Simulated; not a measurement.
# NC3H7, a composed functional: a self-consistent calculation at fixed positions

Program: an electronic-structure code (development build), plane waves with its own PAW datasets. The system is an isolated atom, molecule or cluster in a periodic box.

## Input

Lengths are in Å, energies in eV and positions fractional. Keys for the starting density, mixing and convergence are left out.

```yaml
crystal:
  lattice:
    - [14.697744, 0.0, 0.0]
    - [0.0, 15.426056, 0.0]
    - [0.0, 0.0, 15.612708]
  atoms:
    - { symbol: "N", position: [0.443387956, 0.611672289, 0.510071107] }
    - { symbol: C, position: [0.47433229, 0.550415591, 0.553462691] }
    - { symbol: C, position: [0.473347566, 0.459568993, 0.518107383] }
    - { symbol: C, position: [0.527507873, 0.456868751, 0.431098422] }
    - { symbol: H, position: [0.410654737, 0.601383222, 0.449871244] }
    - { symbol: H, position: [0.507854461, 0.564314466, 0.616314804] }
    - { symbol: H, position: [0.505939064, 0.413907127, 0.562736427] }
    - { symbol: H, position: [0.407570377, 0.437402538, 0.506895369] }
    - { symbol: H, position: [0.592429623, 0.494034481, 0.442550518] }
    - { symbol: H, position: [0.485903247, 0.481342815, 0.383685196] }
    - { symbol: H, position: [0.548626418, 0.388327711, 0.417447959] }
kpoints:
  mp_grid: { grid: [1, 1, 1], shift: [0.0, 0.0, 0.0] }
magnetization:
  spin_polarized: false
scf:
  occupations: { method: fermi_dirac }
  lower_state_search: "off"
hamiltonian:
  pseudopotentials: { kind: paw }
  xc: { exchange: r2scan, correlation: pbe }
basis:
  ecutwfc: 500
```

## Result

- Free energy: -1252.8252 eV per cell, -113.8932 eV per atom (its zero depends on the PAW datasets)
- Energy extrapolated to zero smearing: -1252.8252 eV per cell
- Valence electrons: 24
- k-points at the start of the run: 1
- Spin: not polarised

Electrons near each atom are the smooth valence density's integral over a sphere (radii in Å: N 1.02, C 1.06, H 0.66). The spheres may overlap, only waves up to 11 Å⁻¹ are summed, and the values aren't ionic charges.

| Atom | Electrons |
|---|---|
| N 1 | 5.43 |
| C 2 | 4.88 |
| C 3 | 4.70 |
| C 4 | 4.58 |
| H 5 | 0.88 |
| H 6 | 0.85 |
| H 7 | 0.88 |
| H 8 | 0.95 |
| H 9 | 0.84 |
| H 10 | 0.96 |
| H 11 | 0.85 |

Long-wave Fourier components of the smooth valence density, as its integral over the cell times exp(-iG·r), in electrons:

| h k l | d, Å | Re | Im |
|---|---|---|---|
| 0 0 1 | 15.613 | -22.2 | -0.28 |
| 0 1 0 | 15.426 | -21.1 | 1.80 |
| 1 0 0 | 14.698 | -22.5 | -2.56 |
| 0 1 1 | 10.973 | 18.2 | -1.52 |
| 0 1 -1 | 10.973 | 20.7 | -2.17 |
| 1 0 1 | 10.702 | 21.6 | 2.78 |
| 1 0 -1 | 10.702 | 20.0 | 2.39 |
| 1 1 0 | 10.641 | 21.5 | 0.41 |
| 1 -1 0 | 10.641 | 18.2 | 3.59 |
| 1 1 1 | 8.793 | -19.4 | -0.76 |
| 1 1 -1 | 8.793 | -20.3 | -0.03 |
| 1 -1 1 | 8.793 | -18.6 | -3.77 |
| 1 -1 -1 | 8.793 | -14.8 | -3.53 |
| 0 0 2 | 7.806 | 17.4 | 0.24 |

This state isn't known to be the ground state.
